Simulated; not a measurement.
# Er4Co4, a composed functional: a self-consistent calculation at fixed positions

Program: an electronic-structure code (development build), plane waves with its own PAW datasets. The cell is a known structure type with other elements put in, at an estimated volume. It was generated, and needn't be a real material.

## Input

Lengths are in Å, energies in eV and positions fractional. Keys for the starting density, mixing and convergence are left out.

```yaml
crystal:
  lattice:
    - [7.020945, 0.0, 0.0]
    - [0.0, 4.138239, 0.0]
    - [0.0, 0.0, 5.43395]
  atoms:
    - { symbol: Er, position: [0.181, 0.25, 0.128] }
    - { symbol: Er, position: [0.319, 0.75, 0.628] }
    - { symbol: Er, position: [0.681, 0.25, 0.372] }
    - { symbol: Er, position: [0.819, 0.75, 0.872] }
    - { symbol: Co, position: [0.037, 0.25, 0.615] }
    - { symbol: Co, position: [0.463, 0.75, 0.115] }
    - { symbol: Co, position: [0.537, 0.25, 0.885] }
    - { symbol: Co, position: [0.963, 0.75, 0.385] }
kpoints:
  mp_grid: { grid: [3, 4, 4], shift: [0.5, 0.5, 0.0] }
magnetization:
  spin_polarized: false
scf:
  occupations: { method: fermi_dirac }
  lower_state_search: "off"
hamiltonian:
  pseudopotentials: { kind: paw }
  xc: { exchange: { rpbe: 0.67, pbe: 0.33 }, correlation: vwn5 }
basis:
  ecutwfc: 420
```

## Result

- Free energy: -69330.8604 eV per cell, -8666.3575 eV per atom (its zero depends on the PAW datasets)
- Energy extrapolated to zero smearing: -69329.6728 eV per cell
- Valence electrons: 156
- k-points at the start of the run: 12
- Spin: not polarised

Electrons near each atom are the smooth valence density's integral over a sphere (radii in Å: Er 1.40, Co 1.39). The spheres may overlap, only waves up to 11 Å⁻¹ are summed, and the values aren't ionic charges.

| Atom | Electrons |
|---|---|
| Er 1 | 20.10 |
| Er 2 | 20.10 |
| Er 3 | 20.10 |
| Er 4 | 20.10 |
| Co 5 | 16.68 |
| Co 6 | 16.68 |
| Co 7 | 16.68 |
| Co 8 | 16.68 |

Long-wave Fourier components of the smooth valence density, as its integral over the cell times exp(-iG·r), in electrons:

| h k l | d, Å | Re | Im |
|---|---|---|---|
| 1 0 1 | 4.297 | -22.3 | 0.00 |
| 1 0 -1 | 4.297 | -22.3 | 0.00 |
| 2 0 0 | 3.510 | 7.33 | 0.00 |
| 0 1 1 | 3.292 | -9.31 | 0.00 |
| 0 1 -1 | 3.292 | 9.31 | 0.00 |
| 1 1 1 | 2.981 | -27.9 | 0.00 |
| 1 1 -1 | 2.981 | -27.9 | 0.00 |
| 1 -1 1 | 2.981 | 27.9 | 0.00 |
| 1 -1 -1 | 2.981 | 27.9 | 0.00 |
| 2 0 1 | 2.949 | -16.8 | 0.00 |
| 2 0 -1 | 2.949 | 16.8 | 0.00 |
| 0 0 2 | 2.717 | 3.89 | 0.00 |
| 2 1 0 | 2.677 | -62.5 | 0.00 |
| 2 -1 0 | 2.677 | 62.5 | 0.00 |

This state isn't known to be the ground state.
